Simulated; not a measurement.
# MgO, a composed functional: a self-consistent calculation at fixed positions

Program: an electronic-structure code (development build), plane waves with its own PAW datasets. The cell is a known structure type with other elements put in, at an estimated volume. It was generated, and needn't be a real material.

## Input

Lengths are in Å, energies in eV and positions fractional. Keys for the starting density, mixing and convergence are left out.

```yaml
crystal:
  lattice:
    - [0.0, 2.22741, 2.22741]
    - [2.22741, 0.0, 2.22741]
    - [2.22741, 2.22741, 0.0]
  atoms:
    - { symbol: Mg, position: [0.0, 0.0, 0.0] }
    - { symbol: O, position: [0.5, 0.5, 0.5] }
kpoints:
  mp_grid: { grid: [7, 7, 7], shift: [0.0, 0.0, 0.0] }
magnetization:
  spin_polarized: false
scf:
  occupations: { method: fermi_dirac }
  lower_state_search: "off"
hamiltonian:
  pseudopotentials: { kind: paw }
  xc: { exchange: r2scan, correlation: pbesol }
basis:
  ecutwfc: 500
```

## Result

- Free energy: -2501.4684 eV per cell, -1250.7342 eV per atom (its zero depends on the PAW datasets)
- Energy extrapolated to zero smearing: -2501.4684 eV per cell
- Valence electrons: 16
- k-points at the start of the run: 20
- Spin: not polarised

Electrons near each atom are the smooth valence density's integral over a sphere (radii in Å: Mg 1.40, O 0.95). The spheres may overlap, only waves up to 11 Å⁻¹ are summed, and the values aren't ionic charges.

| Atom | Electrons |
|---|---|
| Mg 1 | 9.21 |
| O 2 | 5.74 |

Long-wave Fourier components of the smooth valence density, as its integral over the cell times exp(-iG·r), in electrons:

| h k l | d, Å | Re | Im |
|---|---|---|---|
| 0 0 1 | 2.572 | 2.52 | 0.00 |
| 0 1 0 | 2.572 | 2.52 | 0.00 |
| 1 0 0 | 2.572 | 2.52 | 0.00 |
| 1 1 1 | 2.572 | 2.52 | 0.00 |
| 0 1 1 | 2.227 | 9.67 | 0.00 |
| 1 0 1 | 2.227 | 9.67 | 0.00 |
| 1 1 0 | 2.227 | 9.67 | 0.00 |
| 0 1 -1 | 1.575 | 6.76 | 0.00 |
| 1 0 -1 | 1.575 | 6.76 | 0.00 |
| 1 1 2 | 1.575 | 6.76 | 0.00 |
| 1 2 1 | 1.575 | 6.76 | 0.00 |
| 1 -1 0 | 1.575 | 6.76 | 0.00 |
| 2 1 1 | 1.575 | 6.76 | 0.00 |
| 0 1 2 | 1.343 | 2.75 | 0.00 |

This state isn't known to be the ground state.
